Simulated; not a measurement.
# Pt2Se4, r2SCAN: a self-consistent calculation at fixed positions

Program: an electronic-structure code (development build), plane waves with its own PAW datasets. The cell is strained, with displaced atoms. It was generated, and needn't be a real material.

## Input

Lengths are in Å, energies in eV and positions fractional. Keys for the starting density, mixing and convergence are left out.

```yaml
crystal:
  lattice:
    - [1.821552, 3.333567, -5.028802]
    - [-1.936443, 3.378378, -0.01371]
    - [1.863891, 3.314969, 5.032526]
  atoms:
    - { symbol: Pt, position: [0.018567, 0.965911, 0.010291] }
    - { symbol: Pt, position: [0.476876, 0.953753, 0.49535] }
    - { symbol: Se, position: [0.019561, 0.293561, 0.32064] }
    - { symbol: Se, position: [0.55018, 0.294706, 0.779402] }
    - { symbol: Se, position: [0.453557, 0.655141, 0.192101] }
    - { symbol: Se, position: [0.926245, 0.640565, 0.712074] }
kpoints:
  mp_grid: { grid: [4, 5, 4], shift: [0.0, 0.5, 0.5] }
magnetization:
  spin_polarized: false
scf:
  occupations: { method: fermi_dirac }
  lower_state_search: "off"
hamiltonian:
  pseudopotentials: { kind: paw }
  xc: r2scan
basis:
  ecutwfc: 500
```

## Result

- Free energy: -46987.8243 eV per cell, -7831.3040 eV per atom (its zero depends on the PAW datasets)
- Energy extrapolated to zero smearing: -46987.7948 eV per cell
- Valence electrons: 100
- k-points at the start of the run: 40
- Spin: not polarised

Electrons near each atom are the smooth valence density's integral over a sphere (radii in Å: Pt 1.40, Se 1.40). The spheres may overlap, only waves up to 11 Å⁻¹ are summed, and the values aren't ionic charges.

| Atom | Electrons |
|---|---|
| Pt 1 | 17.09 |
| Pt 2 | 17.14 |
| Se 3 | 14.95 |
| Se 4 | 15.06 |
| Se 5 | 15.09 |
| Se 6 | 15.05 |

Long-wave Fourier components of the smooth valence density, as its integral over the cell times exp(-iG·r), in electrons:

| h k l | d, Å | Re | Im |
|---|---|---|---|
| 0 0 1 | 5.475 | -1.78 | 0.17 |
| 1 0 0 | 5.448 | -0.23 | 0.82 |
| 1 0 -1 | 5.030 | 28.9 | 0.53 |
| 1 1 0 | 3.640 | 1.59 | -7.93 |
| 0 1 1 | 3.623 | 1.86 | 0.66 |
| 1 1 1 | 3.350 | 0.85 | 0.12 |
| 0 1 0 | 3.331 | 2.80 | 2.17 |
| 1 0 1 | 3.252 | -2.95 | -1.95 |
| 1 0 -2 | 2.987 | 2.03 | -12.1 |
| 2 0 -1 | 2.974 | -2.06 | -1.52 |
| 2 1 0 | 2.793 | -14.7 | -6.47 |
| 1 1 -1 | 2.789 | 54.2 | 15.3 |
| 0 1 2 | 2.784 | 54.6 | 10.0 |
| 1 -1 -1 | 2.766 | -16.4 | -0.74 |

This state isn't known to be the ground state.
